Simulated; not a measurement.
# Si4Hf4Pt4, r2SCAN: a self-consistent calculation at fixed positions

Program: an electronic-structure code (development build), plane waves with its own PAW datasets. The cell matches entry 1522277 of the Crystallography Open Database, at 1.045 times its volume per atom.

## Input

Lengths are in Å, energies in eV and positions fractional. Keys for the starting density, mixing and convergence are left out.

```yaml
crystal:
  lattice:
    - [6.646226, 0.0, 0.0]
    - [0.0, 3.940647, 0.0]
    - [0.0, 0.0, 7.617434]
  atoms:
    - { symbol: Si, position: [0.7573, 0.25, 0.6223] }
    - { symbol: Si, position: [0.7427, 0.75, 0.1223] }
    - { symbol: Si, position: [0.2573, 0.25, 0.8777] }
    - { symbol: Si, position: [0.2427, 0.75, 0.3777] }
    - { symbol: Hf, position: [0.0257, 0.25, 0.1779] }
    - { symbol: Hf, position: [0.4743, 0.75, 0.6779] }
    - { symbol: Hf, position: [0.5257, 0.25, 0.3221] }
    - { symbol: Hf, position: [0.9743, 0.75, 0.8221] }
    - { symbol: Pt, position: [0.1448, 0.25, 0.5631] }
    - { symbol: Pt, position: [0.3552, 0.75, 0.0631] }
    - { symbol: Pt, position: [0.6448, 0.25, 0.9369] }
    - { symbol: Pt, position: [0.8552, 0.75, 0.4369] }
kpoints:
  mp_grid: { grid: [3, 5, 3], shift: [0.0, 0.0, 0.5] }
magnetization:
  spin_polarized: false
scf:
  occupations: { method: fermi_dirac }
  lower_state_search: "off"
hamiltonian:
  pseudopotentials: { kind: paw }
  xc: r2scan
basis:
  ecutwfc: 500
```

## Result

- Free energy: -115649.4453 eV per cell, -9637.4538 eV per atom (its zero depends on the PAW datasets)
- Energy extrapolated to zero smearing: -115649.4129 eV per cell
- Valence electrons: 192
- k-points at the start of the run: 12
- Spin: not polarised

Electrons near each atom are the smooth valence density's integral over a sphere (radii in Å: Si 1.40, Hf 1.40, Pt 1.40). The spheres may overlap, only waves up to 11 Å⁻¹ are summed, and the values aren't ionic charges.

| Atom | Electrons |
|---|---|
| Si 1 | 3.80 |
| Si 2 | 3.80 |
| Si 3 | 3.80 |
| Si 4 | 3.80 |
| Hf 5 | 23.93 |
| Hf 6 | 23.93 |
| Hf 7 | 23.93 |
| Hf 8 | 23.93 |
| Pt 9 | 17.23 |
| Pt 10 | 17.23 |
| Pt 11 | 17.23 |
| Pt 12 | 17.23 |

Long-wave Fourier components of the smooth valence density, as its integral over the cell times exp(-iG·r), in electrons:

| h k l | d, Å | Re | Im |
|---|---|---|---|
| 1 0 1 | 5.008 | 4.22 | 0.00 |
| 1 0 -1 | 5.008 | 4.22 | 0.00 |
| 0 0 2 | 3.809 | -12.0 | 0.00 |
| 0 1 1 | 3.500 | -45.0 | 0.00 |
| 0 1 -1 | 3.500 | 45.0 | 0.00 |
| 2 0 0 | 3.323 | 52.8 | 0.00 |
| 1 0 2 | 3.305 | -30.3 | 0.00 |
| 1 0 -2 | 3.305 | 30.3 | 0.00 |
| 1 1 1 | 3.097 | 24.3 | 0.00 |
| 1 1 -1 | 3.097 | 24.3 | 0.00 |
| 1 -1 1 | 3.097 | -24.3 | 0.00 |
| 1 -1 -1 | 3.097 | -24.3 | 0.00 |
| 2 0 1 | 3.046 | -3.68 | 0.00 |
| 2 0 -1 | 3.046 | 3.68 | 0.00 |

This state isn't known to be the ground state.
